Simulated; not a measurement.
# C2HgN2Se2, a composed functional: a self-consistent calculation at fixed positions

Program: an electronic-structure code (development build), plane waves with its own PAW datasets. The cell is a known structure type with other elements put in, at an estimated volume. It was generated, and needn't be a real material.

## Input

Lengths are in Å, energies in eV and positions fractional. Keys for the starting density, mixing and convergence are left out.

```yaml
crystal:
  lattice:
    - [0.0, 4.182061, 0.0]
    - [5.627469, -2.09103, 0.0]
    - [0.61269, 0.0, -6.629736]
  atoms:
    - { symbol: C, position: [0.2597, 0.5194, 0.7739] }
    - { symbol: C, position: [0.7403, 0.4806, 0.2261] }
    - { symbol: Hg, position: [0.0, 0.0, 0.0] }
    - { symbol: "N", position: [0.358, 0.716, 0.8362] }
    - { symbol: "N", position: [0.642, 0.284, 0.1638] }
    - { symbol: Se, position: [0.1269, 0.2538, 0.6778] }
    - { symbol: Se, position: [0.8731, 0.7462, 0.3222] }
kpoints:
  mp_grid: { grid: [3, 2, 2], shift: [0, 0, 0] }
magnetization:
  spin_polarized: false
scf:
  occupations: { method: fermi_dirac }
hamiltonian:
  pseudopotentials: { kind: paw }
  xc: { preset: r2scan0, exx: 0.092 }
basis:
  ecutwfc: 500
```

## Result

The hybrid ran on the mesh above. Its free energy and density were then corrected to a 5×3×3 mesh, by adding the change that an r2SCAN run showed between the two meshes.

- Free energy: -26051.7220 eV per cell, -3721.6746 eV per atom (its zero depends on the PAW datasets)
- Valence electrons: 70
- k-points at the start of the run: 8
- Spin: not polarised

Electrons near each atom are the smooth valence density's integral over a sphere (radii in Å: C 1.06, Hg 1.40, N 1.02, Se 1.40). The spheres may overlap, only waves up to 11 Å⁻¹ are summed, and the values aren't ionic charges.

| Atom | Electrons |
|---|---|
| C 1 | 4.74 |
| C 2 | 4.74 |
| Hg 3 | 18.55 |
| N 4 | 5.16 |
| N 5 | 5.16 |
| Se 6 | 15.55 |
| Se 7 | 15.55 |

Long-wave Fourier components of the smooth valence density, as its integral over the cell times exp(-iG·r), in electrons:

| h k l | d, Å | Re | Im |
|---|---|---|---|
| 0 0 1 | 6.630 | 11.0 | 0.00 |
| 0 1 0 | 5.604 | 7.98 | 0.00 |
| 0 1 1 | 4.488 | 30.2 | 0.00 |
| 0 1 -1 | 4.098 | -1.66 | 0.00 |
| 1 0 0 | 3.918 | 26.8 | 0.00 |
| 1 -1 0 | 3.918 | 26.8 | 0.00 |
| 1 -1 -1 | 3.422 | 29.1 | 0.00 |
| 1 0 1 | 3.422 | 29.1 | 0.00 |
| 1 0 -1 | 3.327 | -20.4 | 0.00 |
| 1 -1 1 | 3.327 | -20.4 | 0.00 |
| 0 0 2 | 3.315 | -8.87 | 0.00 |
| 0 1 2 | 2.976 | -5.50 | 0.00 |
| 0 2 0 | 2.802 | -11.1 | 0.00 |
| 1 -2 0 | 2.786 | 2.93 | 0.00 |

This state isn't known to be the ground state.
